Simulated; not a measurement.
# V4F11K4, r2SCAN: a self-consistent calculation at fixed positions

Program: an electronic-structure code (development build), plane waves with its own PAW datasets. The cell is a crystal's, with a point defect. It was generated, and needn't be a real material.

## Input

Lengths are in Å, energies in eV and positions fractional. Keys for the starting density, mixing and convergence are left out.

```yaml
crystal:
  lattice:
    - [4.053481, -0.038654, -3.946743]
    - [-0.039503, 7.89462, 0.037806]
    - [4.039897, -0.000848, 3.933159]
  atoms:
    - { symbol: V, position: [0.996105, 0.220712, 0.492835], spin: 2.0 }
    - { symbol: V, position: [0.019154, 0.756557, 0.533712], spin: -2.0 }
    - { symbol: V, position: [0.479301, 0.27711, 0.014659], spin: 2.0 }
    - { symbol: V, position: [0.507602, 0.758982, 0.005194], spin: -2.0 }
    - { symbol: F, position: [0.261769, 0.24487, 0.217198], spin: 0.0 }
    - { symbol: F, position: [0.227452, 0.733518, 0.234794], spin: 0.0 }
    - { symbol: F, position: [0.768421, 0.772023, 0.711927], spin: 0.0 }
    - { symbol: F, position: [0.257422, 0.261467, 0.741691], spin: 0.0 }
    - { symbol: F, position: [0.273505, 0.777454, 0.762702], spin: 0.0 }
    - { symbol: F, position: [0.72324, 0.274898, 0.261004], spin: 0.0 }
    - { symbol: F, position: [0.80407, 0.750464, 0.263373], spin: 0.0 }
    - { symbol: F, position: [0.022366, 0.998708, 0.494306], spin: 0.0 }
    - { symbol: F, position: [0.014542, 0.476612, 0.522935], spin: 0.0 }
    - { symbol: F, position: [0.50657, 0.008487, 0.997535], spin: 0.0 }
    - { symbol: F, position: [0.506974, 0.481277, 0.970649], spin: 0.0 }
    - { symbol: K, position: [0.036296, 0.970994, 0.96313], spin: 0.0 }
    - { symbol: K, position: [0.01362, 0.479125, 0.983247], spin: 0.0 }
    - { symbol: K, position: [0.511837, 0.00638, 0.486924], spin: 0.0 }
    - { symbol: K, position: [0.509051, 0.520479, 0.497937], spin: 0.0 }
kpoints:
  mp_grid: { grid: [3, 3, 3], shift: [0.0, 0.0, 0.5] }
magnetization:
  spin_polarized: true
scf:
  occupations: { method: cold, width: 0.1267 }
hamiltonian:
  pseudopotentials: { kind: paw }
  xc: r2scan
basis:
  ecutwfc: 500
```

## Result

- Free energy: -26762.6542 eV per cell, -1408.5607 eV per atom (its zero depends on the PAW datasets)
- Energy extrapolated to zero smearing: -26762.6580 eV per cell
- Valence electrons: 165
- k-points at the start of the run: 14
- Spin: collinear
- Total spin moment of the cell: about 1.0 μB

Electrons near each atom are the smooth valence density's integral over a sphere (radii in Å: V 1.40, F 0.96, K 1.40). The spheres may overlap, only waves up to 11 Å⁻¹ are summed, and the values aren't ionic charges. The spin moments are the program's own, from other spheres that don't overlap.

| Atom | Electrons | Spin moment, μB |
|---|---|---|
| V 1 | 12.82 | 2.00 |
| V 2 | 13.41 | -1.85 |
| V 3 | 14.38 | 1.72 |
| V 4 | 12.41 | -2.10 |
| F 5 | 6.91 | 0.07 |
| F 6 | 6.79 | -0.03 |
| F 7 | 6.88 | -0.05 |
| F 8 | 6.79 | 0.04 |
| F 9 | 6.84 | -0.04 |
| F 10 | 6.79 | 0.04 |
| F 11 | 6.77 | -0.02 |
| F 12 | 6.90 | 0.04 |
| F 13 | 6.77 | 0.01 |
| F 14 | 6.78 | -0.01 |
| F 15 | 6.94 | 0.04 |
| K 16 | 7.94 | 0.01 |
| K 17 | 7.89 | 0.01 |
| K 18 | 7.88 | 0.02 |
| K 19 | 7.87 | 0.01 |

Long-wave Fourier components of the smooth valence density, as its integral over the cell times exp(-iG·r), in electrons:

| h k l | d, Å | Re | Im |
|---|---|---|---|
| 0 1 0 | 7.894 | 1.54 | 5.86 |
| 1 0 0 | 5.655 | 0.91 | -11.1 |
| 0 0 1 | 5.636 | -0.53 | -2.29 |
| 1 -1 0 | 4.627 | 9.53 | -5.62 |
| 0 1 -1 | 4.587 | 5.22 | -3.01 |
| 0 1 1 | 4.587 | -12.5 | -0.46 |
| 1 1 0 | 4.568 | -3.14 | 3.41 |
| 1 0 1 | 4.046 | -32.8 | -2.08 |
| 0 2 0 | 3.947 | -31.9 | 11.0 |
| 1 0 -1 | 3.940 | -45.6 | -8.04 |
| 1 -1 1 | 3.615 | -3.20 | 3.58 |
| 1 1 1 | 3.587 | -0.97 | -3.11 |
| 1 -1 -1 | 3.539 | 2.20 | -9.12 |
| 1 1 -1 | 3.512 | -4.37 | 6.41 |

This state isn't known to be the ground state.
